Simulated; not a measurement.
# Se4TiRh, PBE0: a self-consistent calculation at fixed positions

Program: an electronic-structure code (development build), plane waves with its own PAW datasets. The cell is a known structure type with other elements put in, then strained and with its atoms displaced. It was generated, and needn't be a real material.

## Input

Lengths are in Å, energies in eV and positions fractional. Keys for the starting density, mixing and convergence are left out.

```yaml
crystal:
  lattice:
    - [5.952616, 0.016407, -0.015038]
    - [0.009869, 3.591252, -0.021655]
    - [-0.015284, -0.036593, 6.017814]
  atoms:
    - { symbol: Se, position: [0.249115, 0.003467, 0.339301] }
    - { symbol: Se, position: [0.741761, 0.015856, 0.672893] }
    - { symbol: Ti, position: [0.004398, 0.006004, 0.994924], spin: 1.0 }
    - { symbol: Se, position: [0.239715, 0.507699, 0.832733] }
    - { symbol: Se, position: [0.748752, 0.509981, 0.163971] }
    - { symbol: Rh, position: [0.998353, 0.507376, 0.495089], spin: 1.0 }
kpoints:
  mp_grid: { grid: [2, 3, 2], shift: [0, 0, 0] }
magnetization:
  spin_polarized: true
scf:
  occupations: { method: fermi_dirac }
hamiltonian:
  pseudopotentials: { kind: paw }
  xc: pbe0
basis:
  ecutwfc: 420
```

## Result

The hybrid ran on the mesh above. Its free energy and density were then corrected to a 3×5×3 mesh, by adding the change that a PBE run showed between the two meshes.

- Free energy: -30790.1100 eV per cell, -5131.6850 eV per atom (its zero depends on the PAW datasets)
- Valence electrons: 93
- k-points at the start of the run: 8
- Spin: collinear
- Total spin moment of the cell: about 0.2 μB

Electrons near each atom are the smooth valence density's integral over a sphere (radii in Å: Se 1.40, Ti 1.40, Rh 1.40). The spheres may overlap, only waves up to 11 Å⁻¹ are summed, and the values aren't ionic charges. The spin moments are the program's own, from other spheres that don't overlap.

| Atom | Electrons | Spin moment, μB |
|---|---|---|
| Se 1 | 15.00 | 0.04 |
| Se 2 | 14.96 | 0.03 |
| Ti 3 | 11.02 | -0.01 |
| Se 4 | 15.11 | 0.01 |
| Se 5 | 15.04 | 0.01 |
| Rh 6 | 16.38 | 0.05 |

Long-wave Fourier components of the smooth valence density, as its integral over the cell times exp(-iG·r), in electrons:

| h k l | d, Å | Re | Im |
|---|---|---|---|
| 0 0 1 | 6.017 | -4.51 | 0.56 |
| 1 0 0 | 5.952 | 25.3 | -0.10 |
| 1 0 -1 | 4.242 | -3.62 | 0.69 |
| 1 0 1 | 4.221 | -3.70 | 0.76 |
| 0 1 0 | 3.591 | -3.99 | 0.13 |
| 0 1 -1 | 3.100 | -4.86 | -0.34 |
| 1 1 0 | 3.082 | -4.08 | -0.06 |
| 1 -1 0 | 3.067 | -5.44 | -0.69 |
| 0 1 1 | 3.067 | -3.02 | 1.29 |
| 0 0 2 | 3.009 | -3.59 | 1.76 |
| 2 0 0 | 2.976 | -25.3 | -2.97 |
| 1 1 -1 | 2.758 | 51.4 | -1.71 |
| 1 -1 1 | 2.741 | -18.4 | -1.54 |
| 1 1 1 | 2.729 | -19.3 | 1.16 |

This state isn't known to be the ground state.
